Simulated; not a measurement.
# CoF3Na, PBE +U: a self-consistent calculation at fixed positions

Program: an electronic-structure code (development build), plane waves with its own PAW datasets. The cell is a known structure type with other elements put in, at an estimated volume. It was generated, and needn't be a real material.

## Input

Lengths are in Å, energies in eV and positions fractional. Keys for the starting density, mixing and convergence are left out.

```yaml
crystal:
  lattice:
    - [4.21249312, 0.0, 0.0]
    - [0.0, 4.21249312, 0.0]
    - [0.0, 0.0, 4.21249312]
  atoms:
    - { symbol: Co, position: [0.0, 0.0, 0.0], spin: 3.0 }
    - { symbol: F, position: [0.5, 0.0, 0.0] }
    - { symbol: F, position: [0.0, 0.5, 0.0] }
    - { symbol: F, position: [0.0, 0.0, 0.5] }
    - { symbol: Na, position: [0.5, 0.5, 0.5] }
kpoints:
  mp_grid: { grid: [4, 4, 4], shift: [0.5, 0.5, 0.5] }
magnetization:
  spin_polarized: true
scf:
  occupations: { method: gaussian, width: 0.0126 }
hamiltonian:
  pseudopotentials: { kind: paw }
  xc: pbe
  hubbard:
    projectors: all-electron-ortho-atomic
    sites: [{ species: Co, l: d, u_eff: 2.64 }]
basis:
  ecutwfc: 420
```

## Result

- Free energy: -9039.1417 eV per cell, -1807.8283 eV per atom (its zero depends on the PAW datasets)
- Energy extrapolated to zero smearing: -9039.1417 eV per cell
- Valence electrons: 47
- k-points at the start of the run: 32 (the crystal's symmetry wasn't imposed)
- Spin: collinear
- Total spin moment of the cell: about 3.0 μB

Electrons near each atom are the smooth valence density's integral over a sphere (radii in Å: Co 1.39, F 0.96, Na 1.40). The spheres may overlap, only waves up to 11 Å⁻¹ are summed, and the values aren't ionic charges. The spin moments are the program's own, from other spheres that don't overlap.

| Atom | Electrons | Spin moment, μB |
|---|---|---|
| Co 1 | 16.14 | 2.65 |
| F 2 | 6.69 | 0.06 |
| F 3 | 6.69 | 0.06 |
| F 4 | 6.69 | 0.06 |
| Na 5 | 8.07 | 0.00 |

Eigenvalues of the Hubbard occupation matrices (spin up; spin down):

- Co 1 3d: 1.00 1.00 1.00 1.00 1.00; 0.04 0.09 0.09 1.00 1.00

Long-wave Fourier components of the smooth valence density, as the integral over the cell of the density times exp(-iG·r), in electrons:

| h k l | d, Å | Re | Im |
|---|---|---|---|
| 0 0 1 | 4.213 | 13.0 | 0.00 |
| 0 1 0 | 4.213 | 13.0 | 0.00 |
| 1 0 0 | 4.213 | 13.0 | 0.00 |
| 0 1 1 | 2.979 | 13.5 | 0.00 |
| 0 1 -1 | 2.979 | 13.4 | 0.00 |
| 1 0 1 | 2.979 | 13.4 | 0.00 |
| 1 0 -1 | 2.979 | 13.5 | 0.00 |
| 1 1 0 | 2.979 | 13.4 | 0.00 |
| 1 -1 0 | 2.979 | 13.5 | 0.00 |
| 1 1 1 | 2.432 | -9.36 | 0.00 |
| 1 1 -1 | 2.432 | -9.36 | 0.00 |
| 1 -1 1 | 2.432 | -9.36 | 0.00 |
| 1 -1 -1 | 2.432 | -9.33 | 0.00 |
| 0 0 2 | 2.106 | 28.2 | 0.00 |

This state isn't known to be the ground state.
